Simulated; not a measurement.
# Li4O6, r2SCAN: a self-consistent calculation at fixed positions

Program: an electronic-structure code (development build), plane waves with its own PAW datasets. The cell is a known structure type with other elements put in, then strained and with its atoms displaced. It was generated, and needn't be a real material.

## Input

Lengths are in Å, energies in eV and positions fractional. Keys for the starting density, mixing and convergence are left out.

```yaml
crystal:
  lattice:
    - [2.513126, 4.322821, -0.027665]
    - [-2.50628, 4.318868, -0.044331]
    - [-2.49326, 1.400138, 4.602578]
  atoms:
    - { symbol: Li, position: [0.387901, 0.23249, 0.142931] }
    - { symbol: Li, position: [0.621298, 0.759452, 0.869564] }
    - { symbol: Li, position: [0.153083, 0.704291, 0.435069] }
    - { symbol: Li, position: [0.850556, 0.295524, 0.56331] }
    - { symbol: O, position: [0.549229, 0.22245, 0.705462] }
    - { symbol: O, position: [0.232027, 0.834807, 0.712676] }
    - { symbol: O, position: [0.942462, 0.51429, 0.70868] }
    - { symbol: O, position: [0.463591, 0.761171, 0.283766] }
    - { symbol: O, position: [0.777406, 0.170138, 0.283553] }
    - { symbol: O, position: [0.054286, 0.506405, 0.283022] }
kpoints:
  mp_grid: { grid: [4, 5, 4], shift: [0.5, 0.5, 0.0] }
magnetization:
  spin_polarized: false
scf:
  occupations: { method: fermi_dirac, width: 0.0415 }
  lower_state_search: "off"
hamiltonian:
  pseudopotentials: { kind: paw }
  xc: r2scan
basis:
  ecutwfc: 500
```

## Result

- Free energy: -4215.5725 eV per cell, -421.5573 eV per atom (its zero depends on the PAW datasets)
- Energy extrapolated to zero smearing: -4215.5172 eV per cell
- Valence electrons: 48
- k-points at the start of the run: 40
- Spin: not polarised

Electrons near each atom are the smooth valence density's integral over a sphere (radii in Å: Li 1.40, O 0.95). The spheres may overlap, only waves up to 11 Å⁻¹ are summed, and the values aren't ionic charges.

| Atom | Electrons |
|---|---|
| Li 1 | 3.35 |
| Li 2 | 3.50 |
| Li 3 | 4.78 |
| Li 4 | 4.75 |
| O 5 | 5.32 |
| O 6 | 5.31 |
| O 7 | 5.30 |
| O 8 | 5.32 |
| O 9 | 5.31 |
| O 10 | 5.31 |

Long-wave Fourier components of the smooth valence density, as its integral over the cell times exp(-iG·r), in electrons:

| h k l | d, Å | Re | Im |
|---|---|---|---|
| 0 0 1 | 4.622 | -8.69 | -0.30 |
| 1 1 0 | 4.144 | 0.93 | 0.09 |
| 1 0 0 | 4.142 | 0.56 | 0.52 |
| 0 1 1 | 4.123 | 1.65 | 0.83 |
| 0 1 0 | 3.700 | -4.51 | 0.64 |
| 1 0 -1 | 3.685 | -4.55 | 0.06 |
| 1 1 1 | 3.640 | -3.89 | -0.64 |
| 1 1 -1 | 2.726 | -4.52 | 0.07 |
| 1 0 1 | 2.706 | -3.67 | -0.05 |
| 0 1 2 | 2.690 | -4.62 | -0.49 |
| 1 -1 -1 | 2.510 | -3.48 | 0.66 |
| 2 1 0 | 2.500 | -3.81 | 0.30 |
| 1 2 1 | 2.496 | -4.52 | 0.40 |
| 0 1 -1 | 2.352 | 2.38 | -0.26 |

This state isn't known to be the ground state.
